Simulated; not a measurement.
# GeMn3N, B3LYP: a self-consistent calculation at fixed positions

Program: an electronic-structure code (development build), plane waves with its own PAW datasets. The cell is a known structure type with other elements put in, at an estimated volume. It was generated, and needn't be a real material.

## Input

Lengths are in Å, energies in eV and positions fractional. Keys for the starting density, mixing and convergence are left out.

```yaml
crystal:
  lattice:
    - [3.87693434, 0.0, 0.0]
    - [0.0, 3.87693434, 0.0]
    - [0.0, 0.0, 3.87693434]
  atoms:
    - { symbol: Ge, position: [0.0, 0.0, 0.0] }
    - { symbol: Mn, position: [0.0, 0.5, 0.5], spin: 4.5 }
    - { symbol: Mn, position: [0.5, 0.0, 0.5], spin: 4.5 }
    - { symbol: Mn, position: [0.5, 0.5, 0.0], spin: 4.5 }
    - { symbol: "N", position: [0.5, 0.5, 0.5] }
kpoints:
  mp_grid: { grid: [5, 5, 5], shift: [0, 0, 0] }
magnetization:
  spin_polarized: true
scf:
  occupations: { method: cold, width: 0.0317 }
hamiltonian:
  pseudopotentials: { kind: paw }
  xc: b3lyp
basis:
  ecutwfc: 420
```

## Result

- Free energy: -16403.3858 eV per cell, -3280.6772 eV per atom (its zero depends on the PAW datasets)
- Energy extrapolated to zero smearing: -16403.3858 eV per cell
- Valence electrons: 64
- k-points at the start of the run: 10
- Spin: collinear
- Total spin moment of the cell: about 3.6 μB

Electrons near each atom are the smooth valence density's integral over a sphere (radii in Å: Ge 1.40, Mn 1.40, N 1.02). The spheres may overlap, only waves up to 11 Å⁻¹ are summed, and the values aren't ionic charges. The spin moments are the program's own, from other spheres that don't overlap.

| Atom | Electrons | Spin moment, μB |
|---|---|---|
| Ge 1 | 13.30 | -0.05 |
| Mn 2 | 15.00 | -3.16 |
| Mn 3 | 14.99 | 3.17 |
| Mn 4 | 14.99 | 3.17 |
| N 5 | 5.34 | -0.01 |

Long-wave Fourier components of the smooth valence density, as its integral over the cell times exp(-iG·r), in electrons:

| h k l | d, Å | Re | Im |
|---|---|---|---|
| 0 0 1 | 3.877 | -4.81 | 0.00 |
| 0 1 0 | 3.877 | -4.81 | 0.00 |
| 1 0 0 | 3.877 | -4.76 | 0.00 |
| 0 1 1 | 2.741 | 2.55 | 0.00 |
| 0 1 -1 | 2.741 | 2.55 | 0.00 |
| 1 0 1 | 2.741 | 2.57 | 0.00 |
| 1 0 -1 | 2.741 | 2.57 | 0.00 |
| 1 1 0 | 2.741 | 2.57 | 0.00 |
| 1 -1 0 | 2.741 | 2.57 | 0.00 |
| 1 1 1 | 2.238 | 30.6 | 0.00 |
| 1 1 -1 | 2.238 | 30.6 | 0.00 |
| 1 -1 1 | 2.238 | 30.6 | 0.00 |
| 1 -1 -1 | 2.238 | 30.6 | 0.00 |
| 0 0 2 | 1.938 | 31.0 | 0.00 |

This state isn't known to be the ground state.
